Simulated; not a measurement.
# RuHf4As3, a composed functional: a self-consistent calculation at fixed positions

Program: an electronic-structure code (development build), plane waves with its own PAW datasets. The cell is a known structure type with other elements put in, at an estimated volume. It was generated, and needn't be a real material.

## Input

Lengths are in Å, energies in eV and positions fractional. Keys for the starting density, mixing and convergence are left out.

```yaml
crystal:
  lattice:
    - [4.049775, 0.0, 0.0]
    - [0.0, 4.049775, 0.0]
    - [0.0, 0.0, 10.244363]
  atoms:
    - { symbol: Ru, position: [0.0, 0.0, 0.5] }
    - { symbol: Hf, position: [0.0, 0.5, 0.15487] }
    - { symbol: Hf, position: [0.5, 0.0, 0.15487] }
    - { symbol: Hf, position: [0.0, 0.5, 0.84513] }
    - { symbol: Hf, position: [0.5, 0.0, 0.84513] }
    - { symbol: As, position: [0.5, 0.5, 0.28373] }
    - { symbol: As, position: [0.5, 0.5, 0.71627] }
    - { symbol: As, position: [0.0, 0.0, 0.0] }
kpoints:
  mp_grid: { grid: [5, 5, 2], shift: [0.5, 0.5, 0.5] }
magnetization:
  spin_polarized: false
scf:
  occupations: { method: fermi_dirac }
  lower_state_search: "off"
hamiltonian:
  pseudopotentials: { kind: paw }
  xc:
    exchange: { pbe: { weight: 1.0, kappa: 1.028, mu: 0.1539 } }
    correlation: pbesol
basis:
  ecutwfc: 420
```

## Result

- Free energy: -82907.0353 eV per cell, -10363.3794 eV per atom (its zero depends on the PAW datasets)
- Energy extrapolated to zero smearing: -82906.8832 eV per cell
- Valence electrons: 165
- k-points at the start of the run: 6
- Spin: not polarised

Electrons near each atom are the smooth valence density's integral over a sphere (radii in Å: Ru 1.40, Hf 1.40, As 1.40). The spheres may overlap, only waves up to 11 Å⁻¹ are summed, and the values aren't ionic charges.

| Atom | Electrons |
|---|---|
| Ru 1 | 14.43 |
| Hf 2 | 24.61 |
| Hf 3 | 24.61 |
| Hf 4 | 24.61 |
| Hf 5 | 24.61 |
| As 6 | 14.70 |
| As 7 | 14.70 |
| As 8 | 15.00 |

Long-wave Fourier components of the smooth valence density, as its integral over the cell times exp(-iG·r), in electrons:

| h k l | d, Å | Re | Im |
|---|---|---|---|
| 0 0 1 | 10.244 | 49.2 | 0.00 |
| 0 0 2 | 5.122 | -30.0 | 0.00 |
| 0 1 0 | 4.050 | 0.04 | 0.00 |
| 1 0 0 | 4.050 | 0.04 | 0.00 |
| 0 1 1 | 3.766 | 4.81 | 0.00 |
| 0 1 -1 | 3.766 | 4.81 | 0.00 |
| 1 0 1 | 3.766 | 4.81 | 0.00 |
| 1 0 -1 | 3.766 | 4.81 | 0.00 |
| 0 0 3 | 3.415 | -60.8 | 0.00 |
| 0 1 2 | 3.177 | 39.7 | 0.00 |
| 0 1 -2 | 3.177 | 39.7 | 0.00 |
| 1 0 2 | 3.177 | 39.7 | 0.00 |
| 1 0 -2 | 3.177 | 39.7 | 0.00 |
| 1 1 0 | 2.864 | -28.9 | 0.00 |

This state isn't known to be the ground state.
